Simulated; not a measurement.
# Cs2RhNiBr6, PBE: a self-consistent calculation at fixed positions

Program: an electronic-structure code (development build), plane waves with its own PAW datasets. The cell is a crystal's, with a point defect. It was generated, and needn't be a real material.

## Input

Lengths are in Å, energies in eV and positions fractional. Keys for the starting density, mixing and convergence are left out.

```yaml
crystal:
  lattice:
    - [7.206801, -0.014135, 0.073748]
    - [-3.615641, 6.5492, 0.150465]
    - [0.061552, 0.180547, 6.06613]
  atoms:
    - { symbol: Cs, position: [0.330751, 0.670393, 0.73415] }
    - { symbol: Cs, position: [0.679155, 0.347643, 0.24819] }
    - { symbol: Rh, position: [0.999055, 0.99778, 0.998209], spin: 1.0 }
    - { symbol: Ni, position: [0.998266, 0.014736, 0.485049], spin: -2.0 }
    - { symbol: Br, position: [0.163106, 0.333614, 0.238264] }
    - { symbol: Br, position: [0.821311, 0.145593, 0.74581] }
    - { symbol: Br, position: [0.668649, 0.831412, 0.253568] }
    - { symbol: Br, position: [0.853594, 0.68869, 0.7434] }
    - { symbol: Br, position: [0.16674, 0.849564, 0.2571] }
    - { symbol: Br, position: [0.310595, 0.172478, 0.754302] }
kpoints:
  mp_grid: { grid: [3, 3, 3], shift: [0.5, 0.5, 0.0] }
magnetization:
  spin_polarized: true
scf:
  occupations: { method: fermi_dirac }
hamiltonian:
  pseudopotentials: { kind: paw }
  xc: pbe
total_charge: -2
basis:
  ecutwfc: 420
```

## Result

- Free energy: -40277.1861 eV per cell, -4027.7186 eV per atom (its zero depends on the PAW datasets)
- Energy extrapolated to zero smearing: -40277.1079 eV per cell
- Valence electrons: 97
- k-points at the start of the run: 14
- Spin: collinear
- Total spin moment of the cell: about 0.7 μB

Electrons near each atom are the smooth valence density's integral over a sphere (radii in Å: Cs 1.40, Rh 1.40, Ni 1.38, Br 1.40). The spheres may overlap, only waves up to 11 Å⁻¹ are summed, and the values aren't ionic charges. The spin moments are the program's own, from other spheres that don't overlap.

| Atom | Electrons | Spin moment, μB |
|---|---|---|
| Cs 1 | 6.73 | 0.01 |
| Cs 2 | 6.73 | 0.01 |
| Rh 3 | 16.40 | 1.01 |
| Ni 4 | 17.54 | -0.74 |
| Br 5 | 6.22 | 0.03 |
| Br 6 | 6.25 | 0.03 |
| Br 7 | 6.24 | 0.02 |
| Br 8 | 6.23 | 0.04 |
| Br 9 | 6.25 | 0.03 |
| Br 10 | 6.29 | 0.03 |

Long-wave Fourier components of the smooth valence density, as its integral over the cell times exp(-iG·r), in electrons:

| h k l | d, Å | Re | Im |
|---|---|---|---|
| 0 1 0 | 6.534 | 32.3 | -0.52 |
| 1 -1 0 | 6.322 | 32.5 | 1.95 |
| 1 0 0 | 6.297 | 32.7 | -0.01 |
| 0 0 1 | 6.058 | -2.31 | -1.41 |
| 0 1 1 | 4.577 | -3.46 | 0.17 |
| 1 0 1 | 4.470 | -0.31 | -1.13 |
| 1 -1 -1 | 4.396 | -0.13 | -0.86 |
| 1 -1 1 | 4.352 | -2.73 | -2.81 |
| 0 1 -1 | 4.318 | -0.68 | 0.61 |
| 1 0 -1 | 4.268 | -3.34 | 0.77 |
| 1 -2 0 | 3.735 | 27.6 | 3.28 |
| 1 1 0 | 3.720 | 27.7 | -0.75 |
| 2 -1 0 | 3.603 | 27.4 | -0.20 |
| 0 2 0 | 3.267 | 12.7 | -1.34 |

This state isn't known to be the ground state.
